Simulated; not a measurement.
# O12La4Co4, PBE: a self-consistent calculation at fixed positions

Program: an electronic-structure code (development build), plane waves with its own PAW datasets. The cell matches entry 1533633 of the Crystallography Open Database, at 0.982 times its volume per atom.

## Input

Lengths are in Å, energies in eV and positions fractional. Keys for the starting density, mixing and convergence are left out.

```yaml
crystal:
  lattice:
    - [-2.73395135, 2.69908723, 3.79177131]
    - [2.59415695, -2.69908723, 3.79177131]
    - [5.46790269, 5.39817445, -7.58354263]
  atoms:
    - { symbol: O, position: [0.6932, 0.25, 0.4716] }
    - { symbol: O, position: [0.6932, 0.25, 0.9716] }
    - { symbol: O, position: [0.3068, 0.75, 0.0284] }
    - { symbol: O, position: [0.3068, 0.75, 0.5284] }
    - { symbol: La, position: [0.25019, 0.25, 0.250095] }
    - { symbol: La, position: [0.25019, 0.25, 0.750095] }
    - { symbol: La, position: [0.74981, 0.75, 0.249905] }
    - { symbol: La, position: [0.74981, 0.75, 0.749905] }
    - { symbol: O, position: [0.2625, 0.2534, 0.02865] }
    - { symbol: O, position: [0.2625, 0.2534, 0.52865] }
    - { symbol: O, position: [0.8039, 0.2466, 0.25455] }
    - { symbol: O, position: [0.8039, 0.2466, 0.75455] }
    - { symbol: O, position: [0.7375, 0.7466, 0.47135] }
    - { symbol: O, position: [0.7375, 0.7466, 0.97135] }
    - { symbol: O, position: [0.1961, 0.7534, 0.24545] }
    - { symbol: O, position: [0.1961, 0.7534, 0.74545] }
    - { symbol: Co, position: [0.5, 0.0, 0.0], spin: 3.0 }
    - { symbol: Co, position: [0.5, 0.0, 0.5], spin: -3.0 }
    - { symbol: Co, position: [0.0, 0.5, 0.0], spin: 3.0 }
    - { symbol: Co, position: [0.0, 0.5, 0.5], spin: -3.0 }
kpoints:
  mp_grid: { grid: [4, 4, 3], shift: [0.0, 0.0, 0.5] }
magnetization:
  spin_polarized: true
scf:
  occupations: { method: fermi_dirac }
hamiltonian:
  pseudopotentials: { kind: paw }
  xc: pbe
basis:
  ecutwfc: 420
```

## Result

- Free energy: -52328.6829 eV per cell, -2616.4341 eV per atom (its zero depends on the PAW datasets)
- Energy extrapolated to zero smearing: -52328.4634 eV per cell
- Valence electrons: 184
- k-points at the start of the run: 26
- Spin: collinear
- Total spin moment of the cell: about -4.4 μB

Electrons near each atom are the smooth valence density's integral over a sphere (radii in Å: O 0.95, La 1.40, Co 1.39). The spheres may overlap, only waves up to 11 Å⁻¹ are summed, and the values aren't ionic charges. The spin moments are the program's own, from other spheres that don't overlap.

| Atom | Electrons | Spin moment, μB |
|---|---|---|
| O 1 | 5.72 | -0.03 |
| O 2 | 5.72 | -0.03 |
| O 3 | 5.72 | -0.03 |
| O 4 | 5.72 | -0.03 |
| La 5 | 8.28 | 0.00 |
| La 6 | 8.28 | 0.00 |
| La 7 | 8.28 | 0.00 |
| La 8 | 8.28 | 0.00 |
| O 9 | 5.72 | -0.03 |
| O 10 | 5.72 | -0.03 |
| O 11 | 5.72 | -0.03 |
| O 12 | 5.72 | -0.03 |
| O 13 | 5.72 | -0.03 |
| O 14 | 5.72 | -0.03 |
| O 15 | 5.72 | -0.03 |
| O 16 | 5.72 | -0.03 |
| Co 17 | 17.87 | -0.91 |
| Co 18 | 17.87 | -0.91 |
| Co 19 | 17.87 | -0.93 |
| Co 20 | 17.87 | -0.93 |

Long-wave Fourier components of the smooth valence density, as the integral over the cell of the density times exp(-iG·r), in electrons:

| h k l | d, Å | Re | Im |
|---|---|---|---|
| 0 1 -2 | 4.398 | -2.08 | 0.00 |
| 1 0 0 | 4.398 | -2.08 | 0.00 |
| 1 1 -2 | 3.792 | -51.3 | 0.00 |
| 1 -1 0 | 3.792 | -50.1 | 0.00 |
| 0 0 2 | 3.792 | 50.1 | 0.00 |
| 1 -1 2 | 2.699 | -42.4 | 0.00 |
| 2 0 -2 | 2.699 | 41.9 | 0.00 |
| 1 1 -4 | 2.699 | -41.9 | 0.00 |
| 0 2 -2 | 2.664 | 44.9 | 0.00 |
| 1 1 0 | 2.664 | -44.9 | 0.00 |
| 1 -1 -2 | 2.664 | -44.6 | 0.00 |
| 2 -1 0 | 2.300 | -1.82 | 0.00 |
| 0 1 -4 | 2.300 | 1.83 | 0.00 |
| 1 -2 2 | 2.289 | 21.1 | 0.00 |

This state isn't known to be the ground state.
